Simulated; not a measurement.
# TbInPd2, r2SCAN: a self-consistent calculation at fixed positions

Program: an electronic-structure code (development build), plane waves with its own PAW datasets. The cell is a known structure type with other elements put in, at an estimated volume. It was generated, and needn't be a real material.

## Input

Lengths are in Å, energies in eV and positions fractional. Keys for the starting density, mixing and convergence are left out.

```yaml
crystal:
  lattice:
    - [0.0, 3.354375, 3.354375]
    - [3.354375, 0.0, 3.354375]
    - [3.354375, 3.354375, 0.0]
  atoms:
    - { symbol: Tb, position: [0.5, 0.5, 0.5] }
    - { symbol: In, position: [0.0, 0.0, 0.0] }
    - { symbol: Pd, position: [0.25, 0.25, 0.25] }
    - { symbol: Pd, position: [0.75, 0.75, 0.75] }
kpoints:
  mp_grid: { grid: [5, 5, 5], shift: [0.0, 0.0, 0.0] }
magnetization:
  spin_polarized: false
scf:
  occupations: { method: fermi_dirac }
  lower_state_search: standard
hamiltonian:
  pseudopotentials: { kind: paw }
  xc: r2scan
basis:
  ecutwfc: 500
```

## Result

- Free energy: -29537.8498 eV per cell, -7384.4624 eV per atom (its zero depends on the PAW datasets)
- Energy extrapolated to zero smearing: -29537.7695 eV per cell
- Valence electrons: 68
- k-points at the start of the run: 63 (the crystal's symmetry wasn't imposed)
- Spin: not polarised

Electrons near each atom are the smooth valence density's integral over a sphere (radii in Å: Tb 1.40, In 1.40, Pd 1.40). The spheres may overlap, only waves up to 11 Å⁻¹ are summed, and the values aren't ionic charges.

| Atom | Electrons |
|---|---|
| Tb 1 | 16.90 |
| In 2 | 11.56 |
| Pd 3 | 17.37 |
| Pd 4 | 17.37 |

Long-wave Fourier components of the smooth valence density, as its integral over the cell times exp(-iG·r), in electrons:

| h k l | d, Å | Re | Im |
|---|---|---|---|
| 0 1 0 | 3.873 | -4.54 | 0.00 |
| 1 0 0 | 3.873 | -4.54 | 0.00 |
| 1 1 1 | 3.873 | -4.54 | 0.00 |
| 0 0 1 | 3.873 | -4.54 | 0.00 |
| 0 1 1 | 3.354 | -4.54 | 0.00 |
| 1 0 1 | 3.354 | -4.54 | 0.00 |
| 1 1 0 | 3.354 | -4.54 | 0.00 |
| 1 2 1 | 2.372 | 33.9 | 0.00 |
| 2 1 1 | 2.372 | 33.9 | 0.00 |
| 0 1 -1 | 2.372 | 33.9 | 0.00 |
| 1 0 -1 | 2.372 | 33.9 | 0.00 |
| 1 1 2 | 2.372 | 33.9 | 0.00 |
| 1 -1 0 | 2.372 | 33.9 | 0.00 |
| 1 2 2 | 2.023 | -2.97 | 0.00 |

This state isn't known to be the ground state.
